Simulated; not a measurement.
# Na2O6Fe4, PBE +U: a self-consistent calculation at fixed positions

Program: an electronic-structure code (development build), plane waves with its own PAW datasets. The cell matches entry 1529899 of the Crystallography Open Database, at 1.032 times its volume per atom.

## Input

Lengths are in Å, energies in eV and positions fractional. Keys for the starting density, mixing and convergence are left out.

```yaml
crystal:
  lattice:
    - [3.07968705, 0.0, 0.0]
    - [-3.07968705, 5.33417565, 0.0]
    - [0.0, 0.0, 7.86143942]
  atoms:
    - { symbol: Na, position: [0.0, 0.0, 0.5], spin: 0.0 }
    - { symbol: Na, position: [0.0, 0.5, 0.5], spin: 0.0 }
    - { symbol: O, position: [0.33333, 0.333335, 0.665], spin: 0.0 }
    - { symbol: O, position: [0.33333, 0.833335, 0.665], spin: 0.0 }
    - { symbol: O, position: [0.66667, 0.166665, 0.335], spin: 0.0 }
    - { symbol: O, position: [0.66667, 0.666665, 0.335], spin: 0.0 }
    - { symbol: O, position: [0.0, 0.0, 0.0], spin: 0.0 }
    - { symbol: O, position: [0.0, 0.5, 0.0], spin: 0.0 }
    - { symbol: Fe, position: [0.33333, 0.333335, 0.1647], spin: 4.0 }
    - { symbol: Fe, position: [0.33333, 0.833335, 0.1647], spin: 4.0 }
    - { symbol: Fe, position: [0.66667, 0.166665, 0.8353], spin: 4.0 }
    - { symbol: Fe, position: [0.66667, 0.666665, 0.8353], spin: 4.0 }
kpoints:
  mp_grid: { grid: [7, 4, 3], shift: [0.0, 0.0, 0.5] }
magnetization:
  spin_polarized: true
scf:
  occupations: { method: fermi_dirac }
hamiltonian:
  pseudopotentials: { kind: paw }
  xc: pbe
  hubbard:
    projectors: all-electron-ortho-atomic
    sites: [{ species: Fe, l: d, u_eff: 1.9 }]
basis:
  ecutwfc: 420
```

## Result

- Free energy: -24293.5242 eV per cell, -2024.4604 eV per atom (its zero depends on the PAW datasets)
- Energy extrapolated to zero smearing: -24293.4659 eV per cell
- Valence electrons: 118
- k-points at the start of the run: 43 (the crystal's symmetry wasn't imposed)
- Spin: collinear
- Total spin moment of the cell: about 18.0 μB

Electrons near each atom are the smooth valence density's integral over a sphere (radii in Å: Na 1.40, O 0.95, Fe 1.40). The spheres may overlap, only waves up to 11 Å⁻¹ are summed, and the values aren't ionic charges. The spin moments are the program's own, from other spheres that don't overlap.

| Atom | Electrons | Spin moment, μB |
|---|---|---|
| Na 1 | 8.87 | 0.01 |
| Na 2 | 8.87 | 0.01 |
| O 3 | 5.59 | 0.39 |
| O 4 | 5.59 | 0.39 |
| O 5 | 5.59 | 0.39 |
| O 6 | 5.59 | 0.39 |
| O 7 | 5.67 | 0.30 |
| O 8 | 5.67 | 0.30 |
| Fe 9 | 15.16 | 3.71 |
| Fe 10 | 15.16 | 3.71 |
| Fe 11 | 15.16 | 3.71 |
| Fe 12 | 15.16 | 3.71 |

Long-wave Fourier components of the smooth valence density, as its integral over the cell times exp(-iG·r), in electrons:

| h k l | d, Å | Re | Im |
|---|---|---|---|
| 0 0 1 | 7.861 | 13.2 | 0.00 |
| 0 0 2 | 3.931 | -9.37 | 0.00 |
| 0 2 0 | 2.667 | -8.30 | -0.06 |
| 1 0 0 | 2.667 | -8.33 | 0.00 |
| 1 -2 0 | 2.667 | -8.31 | 0.06 |
| 0 0 3 | 2.620 | -29.6 | 0.00 |
| 0 2 1 | 2.526 | 7.52 | -0.09 |
| 0 2 -1 | 2.526 | -29.2 | 0.00 |
| 1 0 1 | 2.526 | -29.4 | 0.00 |
| 1 0 -1 | 2.526 | 7.52 | 0.00 |
| 1 -2 1 | 2.526 | 7.52 | 0.09 |
| 1 -2 -1 | 2.526 | -29.2 | 0.00 |
| 0 2 2 | 2.207 | 68.5 | -0.01 |
| 0 2 -2 | 2.207 | -7.87 | 0.06 |

A later search on this cell and these settings reached a state 2.4 meV per atom lower, so the state above isn't the ground state.
